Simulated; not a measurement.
# Ni2Ag4O4, PBE +U: a self-consistent calculation at fixed positions

Program: an electronic-structure code (development build), plane waves with its own PAW datasets. The cell matches entry 1509683 of the Crystallography Open Database, at 1.032 times its volume per atom.

## Input

Lengths are in Å, energies in eV and positions fractional. Keys for the starting density, mixing and convergence are left out.

```yaml
crystal:
  lattice:
    - [1.47517626, 0.8516941, 8.09553566]
    - [-1.47517626, 0.8516941, 8.09553566]
    - [0.0, -3.40677638, 16.19107132]
  atoms:
    - { symbol: Ni, position: [0.0, 0.0, 0.0], spin: 2.0 }
    - { symbol: Ni, position: [0.0, 0.0, 0.5], spin: 2.0 }
    - { symbol: Ag, position: [0.21395, 0.21395, 0.106975] }
    - { symbol: Ag, position: [0.21395, 0.21395, 0.606975] }
    - { symbol: Ag, position: [0.78605, 0.78605, 0.393025] }
    - { symbol: Ag, position: [0.78605, 0.78605, 0.893025] }
    - { symbol: O, position: [0.37589, 0.37589, 0.187945] }
    - { symbol: O, position: [0.37589, 0.37589, 0.687945] }
    - { symbol: O, position: [0.62411, 0.62411, 0.312055] }
    - { symbol: O, position: [0.62411, 0.62411, 0.812055] }
kpoints:
  mp_grid: { grid: [7, 7, 4], shift: [0.0, 0.0, 0.5] }
magnetization:
  spin_polarized: true
scf:
  occupations: { method: fermi_dirac }
hamiltonian:
  pseudopotentials: { kind: paw }
  xc: pbe
  hubbard:
    projectors: all-electron-ortho-atomic
    sites: [{ species: Ni, l: d, u_eff: 3.52 }]
basis:
  ecutwfc: 420
```

## Result

- Free energy: -44302.7519 eV per cell, -4430.2752 eV per atom (its zero depends on the PAW datasets)
- Energy extrapolated to zero smearing: -44302.6876 eV per cell
- Valence electrons: 136
- k-points at the start of the run: 56
- Spin: collinear
- Total spin moment of the cell: about 2.2 μB

Electrons near each atom are the smooth valence density's integral over a sphere (radii in Å: Ni 1.38, Ag 1.40, O 0.95). The spheres may overlap, only waves up to 11 Å⁻¹ are summed, and the values aren't ionic charges. The spin moments are the program's own, from other spheres that don't overlap.

| Atom | Electrons | Spin moment, μB |
|---|---|---|
| Ni 1 | 18.14 | 1.19 |
| Ni 2 | 18.14 | 1.19 |
| Ag 3 | 17.99 | -0.01 |
| Ag 4 | 17.99 | -0.01 |
| Ag 5 | 17.99 | -0.01 |
| Ag 6 | 17.99 | -0.01 |
| O 7 | 5.59 | -0.08 |
| O 8 | 5.59 | -0.08 |
| O 9 | 5.59 | -0.08 |
| O 10 | 5.59 | -0.08 |

Long-wave Fourier components of the smooth valence density, as its integral over the cell times exp(-iG·r), in electrons:

| h k l | d, Å | Re | Im |
|---|---|---|---|
| 1 1 2 | 8.095 | 5.54 | 0.00 |
| 2 2 4 | 4.048 | 17.1 | 0.00 |
| 3 3 6 | 2.699 | 54.6 | 0.00 |
| 0 0 2 | 2.541 | 23.5 | 0.00 |
| 0 1 0 | 2.541 | 23.5 | 0.00 |
| 1 0 0 | 2.541 | 23.5 | 0.00 |
| 1 1 0 | 2.500 | -14.3 | 0.00 |
| 1 0 2 | 2.500 | -14.3 | 0.00 |
| 0 1 2 | 2.500 | -14.3 | 0.00 |
| 1 1 4 | 2.355 | 34.1 | 0.00 |
| 2 1 2 | 2.355 | 34.2 | 0.00 |
| 1 2 2 | 2.355 | 34.2 | 0.00 |
| 2 2 2 | 2.261 | 68.5 | 0.00 |
| 2 1 4 | 2.261 | 68.5 | 0.00 |

This state isn't known to be the ground state.
